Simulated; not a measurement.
# Rb2I6Mn2, PBE: a self-consistent calculation at fixed positions

Program: an electronic-structure code (development build), plane waves with its own PAW datasets. The cell is a known structure type with other elements put in, then strained and with its atoms displaced. It was generated, and needn't be a real material.

## Input

Lengths are in Å, energies in eV and positions fractional. Keys for the starting density, mixing and convergence are left out.

```yaml
crystal:
  lattice:
    - [8.244963, -0.258418, -0.094057]
    - [-4.346278, 7.144879, -0.028486]
    - [-0.079908, -0.07408, 6.96645]
  atoms:
    - { symbol: Rb, position: [0.344485, 0.645324, 0.774765] }
    - { symbol: Rb, position: [0.683021, 0.357304, 0.189341] }
    - { symbol: I, position: [0.185102, 0.855942, 0.269139] }
    - { symbol: I, position: [0.29838, 0.134586, 0.770861] }
    - { symbol: I, position: [0.16654, 0.301401, 0.2482] }
    - { symbol: I, position: [0.85989, 0.169668, 0.717622] }
    - { symbol: I, position: [0.678072, 0.821114, 0.239506] }
    - { symbol: I, position: [0.813123, 0.69036, 0.770827] }
    - { symbol: Mn, position: [0.000397, 0.005036, 0.003554] }
    - { symbol: Mn, position: [0.942147, 0.9704, 0.503745] }
kpoints:
  mp_grid: { grid: [3, 3, 3], shift: [0.5, 0.0, 0.0] }
magnetization:
  spin_polarized: false
scf:
  occupations: { method: fermi_dirac }
  lower_state_search: "off"
hamiltonian:
  pseudopotentials: { kind: paw }
  xc: pbe
basis:
  ecutwfc: 420
```

## Result

- Free energy: -59413.6014 eV per cell, -5941.3601 eV per atom (its zero depends on the PAW datasets)
- Energy extrapolated to zero smearing: -59413.3785 eV per cell
- Valence electrons: 150
- k-points at the start of the run: 14
- Spin: not polarised

Electrons near each atom are the smooth valence density's integral over a sphere (radii in Å: Rb 1.40, I 1.40, Mn 1.40). The spheres may overlap, only waves up to 11 Å⁻¹ are summed, and the values aren't ionic charges.

| Atom | Electrons |
|---|---|
| Rb 1 | 7.42 |
| Rb 2 | 7.43 |
| I 3 | 15.07 |
| I 4 | 15.11 |
| I 5 | 15.11 |
| I 6 | 15.12 |
| I 7 | 15.14 |
| I 8 | 15.13 |
| Mn 9 | 14.19 |
| Mn 10 | 14.21 |

Long-wave Fourier components of the smooth valence density, as its integral over the cell times exp(-iG·r), in electrons:

| h k l | d, Å | Re | Im |
|---|---|---|---|
| 1 -1 0 | 7.302 | 47.6 | 3.72 |
| 0 1 0 | 7.004 | 41.4 | 2.92 |
| 0 0 1 | 6.964 | 4.18 | 0.00 |
| 1 0 0 | 6.907 | 37.6 | 3.19 |
| 1 -1 -1 | 5.064 | -2.88 | -7.80 |
| 1 -1 1 | 5.016 | 9.95 | -4.67 |
| 0 1 -1 | 4.995 | -13.2 | -2.19 |
| 1 0 -1 | 4.982 | 8.32 | -5.58 |
| 0 1 1 | 4.884 | 6.39 | -1.30 |
| 1 0 1 | 4.829 | -14.8 | -1.01 |
| 1 -2 0 | 4.177 | 11.5 | -6.01 |
| 2 -1 0 | 4.115 | 8.12 | 12.1 |
| 1 1 0 | 3.955 | 8.63 | -7.88 |
| 2 -2 0 | 3.651 | -9.08 | 8.66 |

This state isn't known to be the ground state.
